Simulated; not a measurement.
# Rh5VAs4, a composed functional: a self-consistent calculation at fixed positions

Program: an electronic-structure code (development build), plane waves with its own PAW datasets. The cell is a crystal's, with a point defect. It was generated, and needn't be a real material.

## Input

Lengths are in Å, energies in eV and positions fractional. Keys for the starting density, mixing and convergence are left out.

```yaml
crystal:
  lattice:
    - [7.230911, 0.012769, 0.213594]
    - [-3.604397, 6.016063, -0.21281]
    - [0.11138, -0.063833, 3.646214]
  atoms:
    - { symbol: Rh, position: [0.534451, 0.471414, 0.992054] }
    - { symbol: Rh, position: [0.924129, 0.472195, 0.00705] }
    - { symbol: Rh, position: [0.550526, 0.077116, 0.015847] }
    - { symbol: V, position: [0.997915, 0.00073, 0.987451] }
    - { symbol: As, position: [0.801838, 0.200482, 0.499849] }
    - { symbol: As, position: [0.387307, 0.18649, 0.490554] }
    - { symbol: As, position: [0.807608, 0.626583, 0.501501] }
    - { symbol: As, position: [0.335847, 0.658286, 0.013687] }
    - { symbol: Rh, position: [0.198656, 0.804102, 0.509432] }
    - { symbol: Rh, position: [0.612954, 0.811671, 0.53356] }
kpoints:
  mp_grid: { grid: [3, 3, 5], shift: [0.0, 0.5, 0.0] }
magnetization:
  spin_polarized: false
scf:
  occupations: { method: fermi_dirac }
  lower_state_search: "off"
hamiltonian:
  pseudopotentials: { kind: paw }
  xc: { exchange: r2scan, correlation: pbe }
basis:
  ecutwfc: 500
```

## Result

- Free energy: -54448.7893 eV per cell, -5444.8789 eV per atom (its zero depends on the PAW datasets)
- Energy extrapolated to zero smearing: -54448.6581 eV per cell
- Valence electrons: 158
- k-points at the start of the run: 23
- Spin: not polarised

Electrons near each atom are the smooth valence density's integral over a sphere (radii in Å: Rh 1.40, V 1.40, As 1.40). The spheres may overlap, only waves up to 11 Å⁻¹ are summed, and the values aren't ionic charges.

| Atom | Electrons |
|---|---|
| Rh 1 | 16.59 |
| Rh 2 | 16.60 |
| Rh 3 | 16.74 |
| V 4 | 11.61 |
| As 5 | 14.63 |
| As 6 | 14.55 |
| As 7 | 14.71 |
| As 8 | 14.53 |
| Rh 9 | 16.58 |
| Rh 10 | 16.66 |

Long-wave Fourier components of the smooth valence density, as its integral over the cell times exp(-iG·r), in electrons:

| h k l | d, Å | Re | Im |
|---|---|---|---|
| 1 0 0 | 6.207 | -19.0 | 15.6 |
| 1 -1 0 | 6.178 | -18.0 | -12.5 |
| 0 1 0 | 6.020 | -1.58 | 11.5 |
| 0 0 1 | 3.640 | -0.66 | 1.37 |
| 2 -1 0 | 3.611 | -14.6 | -3.29 |
| 1 1 0 | 3.515 | 6.60 | -3.88 |
| 1 -2 0 | 3.500 | 5.82 | 3.10 |
| 1 -1 1 | 3.236 | -2.97 | 12.9 |
| 1 0 1 | 3.187 | -4.53 | -6.85 |
| 0 1 -1 | 3.164 | -13.9 | -10.1 |
| 2 0 0 | 3.103 | 7.38 | 12.6 |
| 1 0 -1 | 3.095 | -1.09 | -7.04 |
| 2 -2 0 | 3.089 | 11.2 | -11.9 |
| 0 1 1 | 3.067 | -19.9 | -7.95 |

This state isn't known to be the ground state.
